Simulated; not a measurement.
# Zn2AgAu, r2SCAN: a self-consistent calculation at fixed positions

Program: an electronic-structure code (development build), plane waves with its own PAW datasets. The cell is strained, with displaced atoms. It was generated, and needn't be a real material.

## Input

Lengths are in Å, energies in eV and positions fractional. Keys for the starting density, mixing and convergence are left out.

```yaml
crystal:
  lattice:
    - [0.101799, 3.304311, 3.368448]
    - [3.257145, 0.114554, 3.355694]
    - [3.273665, 3.308077, 0.098034]
  atoms:
    - { symbol: Zn, position: [0.261429, 0.291664, 0.249928] }
    - { symbol: Zn, position: [0.802556, 0.729934, 0.721141] }
    - { symbol: Ag, position: [0.013452, 0.054665, 0.955589] }
    - { symbol: Au, position: [0.464098, 0.456965, 0.532302] }
kpoints:
  mp_grid: { grid: [5, 5, 5], shift: [0.5, 0.5, 0.5] }
magnetization:
  spin_polarized: false
scf:
  occupations: { method: fermi_dirac, width: 0.0573 }
  lower_state_search: "off"
hamiltonian:
  pseudopotentials: { kind: paw }
  xc: r2scan
basis:
  ecutwfc: 500
```

## Result

- Free energy: -27418.7727 eV per cell, -6854.6932 eV per atom (its zero depends on the PAW datasets)
- Energy extrapolated to zero smearing: -27418.7651 eV per cell
- Valence electrons: 62
- k-points at the start of the run: 63
- Spin: not polarised

Electrons near each atom are the smooth valence density's integral over a sphere (radii in Å: Zn 1.40, Ag 1.40, Au 1.40). The spheres may overlap, only waves up to 11 Å⁻¹ are summed, and the values aren't ionic charges.

| Atom | Electrons |
|---|---|
| Zn 1 | 11.18 |
| Zn 2 | 11.25 |
| Ag 3 | 18.12 |
| Au 4 | 17.93 |

Long-wave Fourier components of the smooth valence density, as the integral over the cell of the density times exp(-iG·r), in electrons:

| h k l | d, Å | Re | Im |
|---|---|---|---|
| 1 1 1 | 3.883 | 3.94 | -6.80 |
| 0 0 1 | 3.733 | -1.31 | 6.62 |
| 1 0 0 | 3.723 | 3.32 | -4.79 |
| 0 1 0 | 3.705 | -3.28 | -8.28 |
| 1 1 0 | 3.311 | 6.39 | 5.18 |
| 1 0 1 | 3.246 | 8.16 | 4.83 |
| 0 1 1 | 3.212 | 8.85 | -0.41 |
| 2 1 1 | 2.357 | 31.1 | -3.25 |
| 1 2 1 | 2.335 | 29.5 | -3.32 |
| 1 1 2 | 2.325 | 32.6 | 0.90 |
| 0 1 -1 | 2.280 | 29.5 | -4.05 |
| 1 0 -1 | 2.277 | 30.1 | -3.89 |
| 1 -1 0 | 2.243 | 30.8 | 0.35 |
| 2 2 1 | 2.027 | -0.45 | -8.58 |

This state isn't known to be the ground state.
